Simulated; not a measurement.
# Mn2Sn2O6, a composed functional +U: a self-consistent calculation at fixed positions

Program: an electronic-structure code (development build), plane waves with its own PAW datasets. The cell matches entry 1004021 of the Crystallography Open Database, at 1.012 times its volume per atom.

## Input

Lengths are in Å, energies in eV and positions fractional. Keys for the starting density, mixing and convergence are left out.

```yaml
crystal:
  lattice:
    - [5.76355393, 0.0, 0.0]
    - [3.25207025, 4.75842628, 0.0]
    - [3.25207025, 1.71643456, 4.43806706]
  atoms:
    - { symbol: Mn, position: [0.3617, 0.3617, 0.3617] }
    - { symbol: Mn, position: [0.6383, 0.6383, 0.6383] }
    - { symbol: Sn, position: [0.1512, 0.1512, 0.1512] }
    - { symbol: Sn, position: [0.8488, 0.8488, 0.8488] }
    - { symbol: O, position: [0.557, 0.96, 0.227] }
    - { symbol: O, position: [0.227, 0.557, 0.96] }
    - { symbol: O, position: [0.96, 0.227, 0.557] }
    - { symbol: O, position: [0.443, 0.04, 0.773] }
    - { symbol: O, position: [0.773, 0.443, 0.04] }
    - { symbol: O, position: [0.04, 0.773, 0.443] }
kpoints:
  mp_grid: { grid: [4, 4, 4], shift: [0.5, 0.5, 0.5] }
magnetization:
  spin_polarized: false
scf:
  occupations: { method: methfessel_paxton, width: 0.0172 }
  lower_state_search: "off"
hamiltonian:
  pseudopotentials: { kind: paw }
  xc: { exchange: r2scan, correlation: pbe }
  hubbard:
    projectors: all-electron-ortho-atomic
    sites: [{ species: Mn, l: d, u_eff: 6.23 }]
basis:
  ecutwfc: 500
```

## Result

- Free energy: -23286.1928 eV per cell, -2328.6193 eV per atom (its zero depends on the PAW datasets)
- Energy extrapolated to zero smearing: -23286.1928 eV per cell
- Valence electrons: 94
- k-points at the start of the run: 12
- Spin: not polarised

Electrons near each atom are the smooth valence density's integral over a sphere (radii in Å: Mn 1.40, Sn 1.40, O 0.95). The spheres may overlap, only waves up to 11 Å⁻¹ are summed, and the values aren't ionic charges.

| Atom | Electrons |
|---|---|
| Mn 1 | 14.06 |
| Mn 2 | 14.06 |
| Sn 3 | 12.59 |
| Sn 4 | 12.59 |
| O 5 | 5.76 |
| O 6 | 5.76 |
| O 7 | 5.76 |
| O 8 | 5.76 |
| O 9 | 5.76 |
| O 10 | 5.76 |

Eigenvalues of the Hubbard occupation matrices (for one spin):

- Mn 1 3d: 0.08 0.08 0.54 1.00 1.00
- Mn 2 3d: 0.08 0.08 0.54 1.00 1.00

Long-wave Fourier components of the smooth valence density, as its integral over the cell times exp(-iG·r), in electrons:

| h k l | d, Å | Re | Im |
|---|---|---|---|
| 1 1 1 | 4.855 | -0.15 | 0.00 |
| 0 0 1 | 4.438 | -1.97 | 0.00 |
| 0 1 0 | 4.438 | -1.97 | 0.00 |
| 1 0 0 | 4.438 | -1.97 | 0.00 |
| 1 0 1 | 3.925 | -14.2 | 0.00 |
| 1 1 0 | 3.925 | -14.2 | 0.00 |
| 0 1 1 | 3.925 | -14.2 | 0.00 |
| 1 1 2 | 2.869 | -27.8 | 0.00 |
| 1 2 1 | 2.869 | -27.8 | 0.00 |
| 2 1 1 | 2.869 | -27.8 | 0.00 |
| 0 1 -1 | 2.690 | 22.1 | 0.00 |
| 1 0 -1 | 2.690 | 22.1 | 0.00 |
| 1 -1 0 | 2.690 | 22.1 | 0.00 |
| 2 1 2 | 2.470 | 5.95 | 0.00 |

This state isn't known to be the ground state.
